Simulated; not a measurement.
# F8B4S4, revPBE: a self-consistent calculation at fixed positions

Program: an electronic-structure code (development build), plane waves with its own PAW datasets. The cell is a known structure type with other elements put in, at an estimated volume. It was generated, and needn't be a real material.

## Input

Lengths are in Å, energies in eV and positions fractional. Keys for the starting density, mixing and convergence are left out.

```yaml
crystal:
  lattice:
    - [5.369082, 0.0, 0.0]
    - [0.0, 7.089089, 0.0]
    - [0.0, 0.0, 5.929747]
  atoms:
    - { symbol: F, position: [0.15, 0.399, 0.283] }
    - { symbol: F, position: [0.85, 0.601, 0.783] }
    - { symbol: F, position: [0.35, 0.399, 0.783] }
    - { symbol: F, position: [0.65, 0.601, 0.283] }
    - { symbol: B, position: [0.246, 0.095, 0.115] }
    - { symbol: B, position: [0.754, 0.905, 0.615] }
    - { symbol: B, position: [0.254, 0.095, 0.615] }
    - { symbol: B, position: [0.746, 0.905, 0.115] }
    - { symbol: S, position: [0.038, 0.1917, 0.25] }
    - { symbol: S, position: [0.962, 0.8083, 0.75] }
    - { symbol: S, position: [0.462, 0.1917, 0.75] }
    - { symbol: S, position: [0.538, 0.8083, 0.25] }
    - { symbol: F, position: [0.883, 0.273, 0.034] }
    - { symbol: F, position: [0.117, 0.727, 0.534] }
    - { symbol: F, position: [0.617, 0.273, 0.534] }
    - { symbol: F, position: [0.383, 0.727, 0.034] }
kpoints:
  mp_grid: { grid: [4, 3, 3], shift: [0.5, 0.0, 0.5] }
magnetization:
  spin_polarized: false
scf:
  occupations: { method: fermi_dirac, width: 0.0221 }
  lower_state_search: "off"
hamiltonian:
  pseudopotentials: { kind: paw }
  xc: revpbe
basis:
  ecutwfc: 420
```

## Result

- Free energy: -10696.2781 eV per cell, -668.5174 eV per atom (its zero depends on the PAW datasets)
- Energy extrapolated to zero smearing: -10696.2573 eV per cell
- Valence electrons: 92
- k-points at the start of the run: 8
- Spin: not polarised

Electrons near each atom are the smooth valence density's integral over a sphere (radii in Å: F 0.96, B 1.15, S 1.32). The spheres may overlap, only waves up to 11 Å⁻¹ are summed, and the values aren't ionic charges.

| Atom | Electrons |
|---|---|
| F 1 | 6.79 |
| F 2 | 6.79 |
| F 3 | 6.79 |
| F 4 | 6.79 |
| B 5 | 3.01 |
| B 6 | 3.01 |
| B 7 | 3.01 |
| B 8 | 3.01 |
| S 9 | 7.13 |
| S 10 | 7.13 |
| S 11 | 7.13 |
| S 12 | 7.13 |
| F 13 | 6.78 |
| F 14 | 6.78 |
| F 15 | 6.78 |
| F 16 | 6.78 |

Long-wave Fourier components of the smooth valence density, as its integral over the cell times exp(-iG·r), in electrons:

| h k l | d, Å | Re | Im |
|---|---|---|---|
| 0 1 0 | 7.089 | -9.72 | 0.00 |
| 1 1 0 | 4.280 | -3.13 | 0.00 |
| 1 -1 0 | 4.280 | 3.13 | 0.00 |
| 0 2 0 | 3.545 | -21.6 | 0.00 |
| 1 1 1 | 3.470 | -22.3 | -14.8 |
| 1 1 -1 | 3.470 | 22.3 | -14.8 |
| 1 -1 1 | 3.470 | 22.3 | 14.8 |
| 1 -1 -1 | 3.470 | -22.3 | 14.8 |
| 0 0 2 | 2.965 | -8.78 | -5.00 |
| 1 2 0 | 2.958 | 6.07 | 0.00 |
| 1 -2 0 | 2.958 | -6.07 | 0.00 |
| 0 1 2 | 2.735 | 9.65 | -8.86 |
| 0 1 -2 | 2.735 | 9.65 | 8.86 |
| 2 0 0 | 2.684 | -1.42 | 0.00 |

This state isn't known to be the ground state.
